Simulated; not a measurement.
# Ga4S4, PBE: a self-consistent calculation at fixed positions

Program: an electronic-structure code (development build), plane waves with its own PAW datasets. The cell is a known structure type with other elements put in, then strained and with its atoms displaced. It was generated, and needn't be a real material.

## Input

Lengths are in Å, energies in eV and positions fractional. Keys for the starting density, mixing and convergence are left out.

```yaml
crystal:
  lattice:
    - [1.809275, 3.160221, -0.025705]
    - [-1.775595, 3.140776, 0.006947]
    - [-0.138869, -0.046061, 15.375279]
  atoms:
    - { symbol: Ga, position: [0.994659, 0.006897, 0.080395] }
    - { symbol: Ga, position: [0.004176, 0.999795, 0.92388] }
    - { symbol: S, position: [0.336052, 0.327637, 0.65205] }
    - { symbol: S, position: [0.330711, 0.338719, 0.35085] }
    - { symbol: S, position: [0.645433, 0.676579, 0.150536] }
    - { symbol: S, position: [0.676593, 0.666115, 0.848764] }
    - { symbol: Ga, position: [0.645727, 0.675744, 0.576108] }
    - { symbol: Ga, position: [0.677294, 0.666378, 0.426516] }
kpoints:
  mp_grid: { grid: [6, 6, 2], shift: [0.5, 0.5, 0.0] }
magnetization:
  spin_polarized: false
scf:
  occupations: { method: fermi_dirac }
  lower_state_search: "off"
hamiltonian:
  pseudopotentials: { kind: paw }
  xc: pbe
basis:
  ecutwfc: 420
```

## Result

- Free energy: -18745.2653 eV per cell, -2343.1582 eV per atom (its zero depends on the PAW datasets)
- Energy extrapolated to zero smearing: -18745.2653 eV per cell
- Valence electrons: 76
- k-points at the start of the run: 36
- Spin: not polarised

Electrons near each atom are the smooth valence density's integral over a sphere (radii in Å: Ga 1.40, S 1.32). The spheres may overlap, only waves up to 11 Å⁻¹ are summed, and the values aren't ionic charges.

| Atom | Electrons |
|---|---|
| Ga 1 | 12.24 |
| Ga 2 | 12.17 |
| S 3 | 5.32 |
| S 4 | 5.33 |
| S 5 | 5.37 |
| S 6 | 5.33 |
| Ga 7 | 12.21 |
| Ga 8 | 12.21 |

Long-wave Fourier components of the smooth valence density, as its integral over the cell times exp(-iG·r), in electrons:

| h k l | d, Å | Re | Im |
|---|---|---|---|
| 0 0 1 | 15.373 | -0.27 | -0.03 |
| 0 0 2 | 7.687 | 20.8 | -0.53 |
| 0 0 3 | 5.124 | -1.44 | -0.28 |
| 0 0 4 | 3.843 | -25.3 | 0.77 |
| 1 1 0 | 3.150 | 3.67 | -16.5 |
| 1 0 0 | 3.130 | 2.92 | 15.7 |
| 0 1 0 | 3.101 | 4.19 | 16.0 |
| 1 1 -1 | 3.090 | 24.2 | 8.38 |
| 1 1 1 | 3.083 | 24.8 | 8.13 |
| 1 0 -1 | 3.078 | 24.5 | -7.54 |
| 0 0 5 | 3.075 | -1.25 | 0.41 |
| 1 0 1 | 3.056 | 25.1 | -8.91 |
| 0 1 1 | 3.048 | 23.8 | -9.14 |
| 0 1 -1 | 3.033 | 24.3 | -8.99 |

This state isn't known to be the ground state.
